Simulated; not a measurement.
# Fe4Al8O16F, PBE: a self-consistent calculation at fixed positions

Program: an electronic-structure code (development build), plane waves with its own PAW datasets. The cell is a crystal's, with a point defect. It was generated, and needn't be a real material.

## Input

Lengths are in Å, energies in eV and positions fractional. Keys for the starting density, mixing and convergence are left out.

```yaml
crystal:
  lattice:
    - [-4.300776, 8.57912, 4.617131]
    - [4.285954, 0.045755, 4.5108]
    - [4.058186, 4.031504, 0.273523]
  atoms:
    - { symbol: Fe, position: [0.051499, 0.193763, 0.156092] }
    - { symbol: Fe, position: [0.544935, 0.714028, 0.127453] }
    - { symbol: Fe, position: [0.44284, 0.286557, 0.856687] }
    - { symbol: Fe, position: [0.920804, 0.828588, 0.864039] }
    - { symbol: Al, position: [0.245955, 0.734522, 0.498978] }
    - { symbol: Al, position: [0.754777, 0.231394, 0.482288] }
    - { symbol: Al, position: [0.005495, 0.515435, 0.50406] }
    - { symbol: Al, position: [0.486633, 0.999037, 0.5237] }
    - { symbol: Al, position: [0.247189, 0.772191, 0.994045] }
    - { symbol: Al, position: [0.739342, 0.243547, 0.987514] }
    - { symbol: Al, position: [0.253546, 0.216269, 0.548873] }
    - { symbol: Al, position: [0.753982, 0.742193, 0.518354] }
    - { symbol: O, position: [0.129877, 0.406114, 0.267313] }
    - { symbol: O, position: [0.630979, 0.893002, 0.277252] }
    - { symbol: O, position: [0.148088, 0.866002, 0.727081] }
    - { symbol: O, position: [0.632877, 0.383756, 0.742056] }
    - { symbol: O, position: [0.127946, 0.354263, 0.753149] }
    - { symbol: O, position: [0.631709, 0.895368, 0.696068] }
    - { symbol: O, position: [0.360767, 0.666606, 0.71942] }
    - { symbol: O, position: [0.858113, 0.157706, 0.763455] }
    - { symbol: O, position: [0.349497, 0.606072, 0.268153] }
    - { symbol: O, position: [0.855724, 0.108798, 0.272958] }
    - { symbol: O, position: [0.37485, 0.138963, 0.696271] }
    - { symbol: O, position: [0.870569, 0.601432, 0.740208] }
    - { symbol: O, position: [0.120838, 0.860017, 0.282404] }
    - { symbol: O, position: [0.64716, 0.355189, 0.248142] }
    - { symbol: O, position: [0.363214, 0.092593, 0.275396] }
    - { symbol: O, position: [0.879691, 0.61821, 0.301259] }
    - { symbol: F, position: [0.581381, 0.349648, 0.53036] }
kpoints:
  mp_grid: { grid: [2, 4, 4], shift: [0.0, 0.0, 0.5] }
magnetization:
  spin_polarized: false
scf:
  occupations: { method: fermi_dirac }
  lower_state_search: "off"
hamiltonian:
  pseudopotentials: { kind: paw }
  xc: pbe
basis:
  ecutwfc: 420
```

## Result

- Free energy: -32112.4763 eV per cell, -1107.3268 eV per atom (its zero depends on the PAW datasets)
- Energy extrapolated to zero smearing: -32111.9313 eV per cell
- Valence electrons: 191
- k-points at the start of the run: 16
- Spin: not polarised

Electrons near each atom are the smooth valence density's integral over a sphere (radii in Å: Fe 1.40, Al 1.40, O 0.95, F 0.96). The spheres may overlap, only waves up to 11 Å⁻¹ are summed, and the values aren't ionic charges.

| Atom | Electrons |
|---|---|
| Fe 1 | 15.88 |
| Fe 2 | 15.51 |
| Fe 3 | 16.29 |
| Fe 4 | 15.52 |
| Al 5 | 3.18 |
| Al 6 | 3.29 |
| Al 7 | 3.00 |
| Al 8 | 2.96 |
| Al 9 | 2.80 |
| Al 10 | 3.39 |
| Al 11 | 3.42 |
| Al 12 | 3.07 |
| O 13 | 5.68 |
| O 14 | 5.70 |
| O 15 | 5.73 |
| O 16 | 5.81 |
| O 17 | 5.74 |
| O 18 | 5.77 |
| O 19 | 5.72 |
| O 20 | 5.77 |
| O 21 | 5.74 |
| O 22 | 5.77 |
| O 23 | 5.94 |
| O 24 | 5.76 |
| O 25 | 5.73 |
| O 26 | 5.83 |
| O 27 | 5.71 |
| O 28 | 5.73 |
| F 29 | 6.99 |

Long-wave Fourier components of the smooth valence density, as the integral over the cell of the density times exp(-iG·r), in electrons:

| h k l | d, Å | Re | Im |
|---|---|---|---|
| 1 0 0 | 10.047 | -6.11 | 4.38 |
| 0 1 0 | 5.229 | 2.35 | -6.06 |
| 0 1 1 | 5.068 | 7.36 | 2.41 |
| 2 0 0 | 5.023 | 27.2 | -0.51 |
| 1 1 1 | 4.995 | -33.8 | -3.58 |
| 1 -1 0 | 4.941 | 20.3 | -3.30 |
| 1 0 1 | 4.820 | 2.41 | -4.76 |
| 0 0 1 | 4.593 | 11.2 | 1.59 |
| 1 1 0 | 4.386 | 3.45 | 3.56 |
| 1 -1 -1 | 4.166 | -11.9 | 6.53 |
| 2 0 1 | 4.135 | -3.99 | 3.66 |
| 2 1 1 | 4.048 | 7.60 | 2.12 |
| 2 -1 0 | 3.917 | 5.85 | 8.61 |
| 1 0 -1 | 3.737 | 6.53 | 4.10 |

This state isn't known to be the ground state. Spin polarisation was switched off, and a magnetic state may lie much lower.
